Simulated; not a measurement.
# Pt3Er3In3, PBE: a self-consistent calculation at fixed positions

Program: an electronic-structure code (development build), plane waves with its own PAW datasets. The cell is strained, with displaced atoms. It was generated, and needn't be a real material.

## Input

Lengths are in Å, energies in eV and positions fractional. Keys for the starting density, mixing and convergence are left out.

```yaml
crystal:
  lattice:
    - [7.563058, 0.061262, -0.010668]
    - [-3.728475, 6.609433, 0.064833]
    - [-0.005342, 0.034401, 3.81378]
  atoms:
    - { symbol: Pt, position: [0.337458, 0.689837, 0.996136] }
    - { symbol: Pt, position: [0.66565, 0.336513, 0.007516] }
    - { symbol: Er, position: [0.614355, 0.008965, 0.483999] }
    - { symbol: Er, position: [0.397517, 0.396427, 0.470217] }
    - { symbol: Er, position: [0.010889, 0.576749, 0.520057] }
    - { symbol: Pt, position: [0.979229, 0.978352, 0.536069] }
    - { symbol: In, position: [0.217041, 0.986359, 0.997473] }
    - { symbol: In, position: [0.755178, 0.74355, 0.023045] }
    - { symbol: In, position: [0.987391, 0.263701, 0.013664] }
kpoints:
  mp_grid: { grid: [3, 3, 5], shift: [0.5, 0.5, 0.5] }
magnetization:
  spin_polarized: false
scf:
  occupations: { method: fermi_dirac }
  lower_state_search: "off"
hamiltonian:
  pseudopotentials: { kind: paw }
  xc: pbe
basis:
  ecutwfc: 420
```

## Result

- Free energy: -90628.1011 eV per cell, -10069.7890 eV per atom (its zero depends on the PAW datasets)
- Energy extrapolated to zero smearing: -90627.2545 eV per cell
- Valence electrons: 159
- k-points at the start of the run: 23
- Spin: not polarised

Electrons near each atom are the smooth valence density's integral over a sphere (radii in Å: Pt 1.40, Er 1.40, In 1.40). The spheres may overlap, only waves up to 11 Å⁻¹ are summed, and the values aren't ionic charges.

| Atom | Electrons |
|---|---|
| Pt 1 | 17.00 |
| Pt 2 | 17.03 |
| Er 3 | 20.06 |
| Er 4 | 20.00 |
| Er 5 | 20.10 |
| Pt 6 | 17.26 |
| In 7 | 11.68 |
| In 8 | 11.70 |
| In 9 | 11.65 |

Long-wave Fourier components of the smooth valence density, as its integral over the cell times exp(-iG·r), in electrons:

| h k l | d, Å | Re | Im |
|---|---|---|---|
| 0 1 0 | 6.639 | -1.96 | 0.46 |
| 1 0 0 | 6.617 | 2.49 | 3.21 |
| 1 -1 0 | 6.526 | -4.36 | 1.81 |
| 1 1 0 | 3.847 | 10.7 | 19.6 |
| 0 0 1 | 3.813 | -8.83 | -1.97 |
| 1 -2 0 | 3.793 | 12.7 | 14.5 |
| 2 -1 0 | 3.781 | 3.38 | -13.6 |
| 0 1 1 | 3.333 | -8.00 | 5.05 |
| 0 2 0 | 3.319 | 17.4 | 8.20 |
| 1 0 1 | 3.313 | -4.01 | 6.86 |
| 1 -1 -1 | 3.309 | -7.39 | -3.02 |
| 2 0 0 | 3.309 | 14.3 | -0.78 |
| 1 0 -1 | 3.295 | -6.34 | -8.12 |
| 0 1 -1 | 3.281 | -1.15 | 0.82 |

This state isn't known to be the ground state.
